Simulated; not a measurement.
# Te4Ag2In2, a composed functional: a self-consistent calculation at fixed positions

Program: an electronic-structure code (development build), plane waves with its own PAW datasets. The cell is a crystal's, with a point defect. It was generated, and needn't be a real material.

## Input

Lengths are in Å, energies in eV and positions fractional. Keys for the starting density, mixing and convergence are left out.

```yaml
crystal:
  lattice:
    - [0.041279, 6.094667, 0.1057]
    - [6.26141, 0.041279, -0.063752]
    - [3.213842, 2.964353, -6.009325]
  atoms:
    - { symbol: Te, position: [0.36779, 0.376299, 0.758726] }
    - { symbol: Te, position: [0.625439, 0.124326, 0.248408] }
    - { symbol: Te, position: [0.86907, 0.878616, 0.748905] }
    - { symbol: Te, position: [0.122565, 0.621666, 0.255228] }
    - { symbol: Ag, position: [0.50157, 0.504102, 0.995975] }
    - { symbol: In, position: [0.253904, 0.760374, 0.499734] }
    - { symbol: In, position: [0.997332, 0.002169, 0.001227] }
    - { symbol: Ag, position: [0.756429, 0.257731, 0.498664] }
kpoints:
  mp_grid: { grid: [2, 2, 2], shift: [0, 0, 0] }
magnetization:
  spin_polarized: false
scf:
  occupations: { method: gaussian, width: 0.2729 }
hamiltonian:
  pseudopotentials: { kind: paw }
  xc: { exchange: pbe, correlation: pbe, exx: { coeff: 0.129 } }
basis:
  ecutwfc: 420
```

## Result

The hybrid ran on the mesh above. Its free energy and density were then corrected to a 3×3×3 mesh, by adding the change that a PBE run showed between the two meshes.

- Free energy: -54311.1513 eV per cell, -6788.8939 eV per atom (its zero depends on the PAW datasets)
- Valence electrons: 128
- k-points at the start of the run: 8
- Spin: not polarised

Electrons near each atom are the smooth valence density's integral over a sphere (radii in Å: Te 1.40, Ag 1.40, In 1.40). The spheres may overlap, only waves up to 11 Å⁻¹ are summed, and the values aren't ionic charges.

| Atom | Electrons |
|---|---|
| Te 1 | 14.32 |
| Te 2 | 14.32 |
| Te 3 | 14.32 |
| Te 4 | 14.31 |
| Ag 5 | 18.27 |
| In 6 | 11.66 |
| In 7 | 11.67 |
| Ag 8 | 18.26 |

Long-wave Fourier components of the smooth valence density, as its integral over the cell times exp(-iG·r), in electrons:

| h k l | d, Å | Re | Im |
|---|---|---|---|
| 0 0 1 | 6.027 | 0.34 | 0.17 |
| 0 1 1 | 5.604 | -6.19 | 5.09 |
| 1 0 0 | 5.514 | -5.30 | 6.40 |
| 0 1 0 | 5.508 | -6.10 | -5.98 |
| 1 0 1 | 5.362 | -6.96 | -6.38 |
| 1 1 1 | 4.396 | 0.09 | 2.04 |
| 1 -1 0 | 4.336 | -0.04 | 1.54 |
| 1 -1 -1 | 3.587 | 47.4 | -42.7 |
| 1 1 0 | 3.569 | 44.4 | 40.6 |
| 1 1 2 | 3.534 | 44.6 | -44.4 |
| 1 -1 1 | 3.456 | 44.2 | 43.4 |
| 0 1 2 | 3.414 | -5.16 | -7.41 |
| 1 0 -1 | 3.409 | -6.85 | -4.88 |
| 0 1 -1 | 3.350 | -5.31 | 5.10 |

This state isn't known to be the ground state.
